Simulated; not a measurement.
# BaSrO6MnW, a composed functional: a self-consistent calculation at fixed positions

Program: an electronic-structure code (development build), plane waves with its own PAW datasets. The cell is a crystal's, with a point defect. It was generated, and needn't be a real material.

## Input

Lengths are in Å, energies in eV and positions fractional. Keys for the starting density, mixing and convergence are left out.

```yaml
crystal:
  lattice:
    - [0.002396, 4.019121, 4.047527]
    - [4.121801, 0.050665, 3.999258]
    - [4.176494, 4.025546, -0.004029]
  atoms:
    - { symbol: Ba, position: [0.25301, 0.245586, 0.231467] }
    - { symbol: Sr, position: [0.757261, 0.748774, 0.748217] }
    - { symbol: O, position: [0.766943, 0.253883, 0.233797] }
    - { symbol: O, position: [0.25162, 0.739523, 0.250712] }
    - { symbol: O, position: [0.247273, 0.748815, 0.743174] }
    - { symbol: O, position: [0.750245, 0.266049, 0.743297] }
    - { symbol: O, position: [0.243396, 0.243758, 0.761045] }
    - { symbol: O, position: [0.745417, 0.759642, 0.247986] }
    - { symbol: Mn, position: [0.995413, 0.003377, 0.004181] }
    - { symbol: W, position: [0.496885, 0.502721, 0.4964] }
kpoints:
  mp_grid: { grid: [4, 4, 4], shift: [0.0, 0.5, 0.0] }
magnetization:
  spin_polarized: false
scf:
  occupations: { method: fermi_dirac, width: 0.059 }
  lower_state_search: "off"
hamiltonian:
  pseudopotentials: { kind: paw }
  xc:
    exchange: { pbe: { weight: 1.0, kappa: 0.639, mu: 0.1404 } }
    correlation: lyp
basis:
  ecutwfc: 420
```

## Result

- Free energy: -26855.7340 eV per cell, -2685.5734 eV per atom (its zero depends on the PAW datasets)
- Energy extrapolated to zero smearing: -26855.6904 eV per cell
- Valence electrons: 85
- k-points at the start of the run: 32
- Spin: not polarised

Electrons near each atom are the smooth valence density's integral over a sphere (radii in Å: Ba 1.40, Sr 1.40, O 0.95, Mn 1.40, W 1.40). The spheres may overlap, only waves up to 11 Å⁻¹ are summed, and the values aren't ionic charges.

| Atom | Electrons |
|---|---|
| Ba 1 | 7.42 |
| Sr 2 | 7.98 |
| O 3 | 5.65 |
| O 4 | 5.69 |
| O 5 | 5.65 |
| O 6 | 5.67 |
| O 7 | 5.67 |
| O 8 | 5.67 |
| Mn 9 | 15.02 |
| W 10 | 12.73 |

Long-wave Fourier components of the smooth valence density, as its integral over the cell times exp(-iG·r), in electrons:

| h k l | d, Å | Re | Im |
|---|---|---|---|
| 0 0 1 | 4.706 | 3.49 | 0.17 |
| 1 1 1 | 4.702 | 1.63 | -1.21 |
| 1 0 0 | 4.698 | 3.23 | 0.81 |
| 0 1 0 | 4.624 | 1.95 | 0.60 |
| 0 1 1 | 4.147 | 20.2 | -2.50 |
| 1 1 0 | 4.025 | 20.0 | -0.74 |
| 1 0 1 | 3.997 | 20.1 | 0.35 |
| 1 0 -1 | 2.907 | 15.9 | 0.11 |
| 1 1 2 | 2.898 | 15.7 | -0.65 |
| 1 2 1 | 2.870 | 15.5 | -0.12 |
| 1 -1 0 | 2.858 | 15.5 | 0.99 |
| 2 1 1 | 2.852 | 15.4 | 0.02 |
| 0 1 -1 | 2.820 | 15.3 | -1.03 |
| 0 1 2 | 2.502 | 3.13 | -2.29 |

This state isn't known to be the ground state.
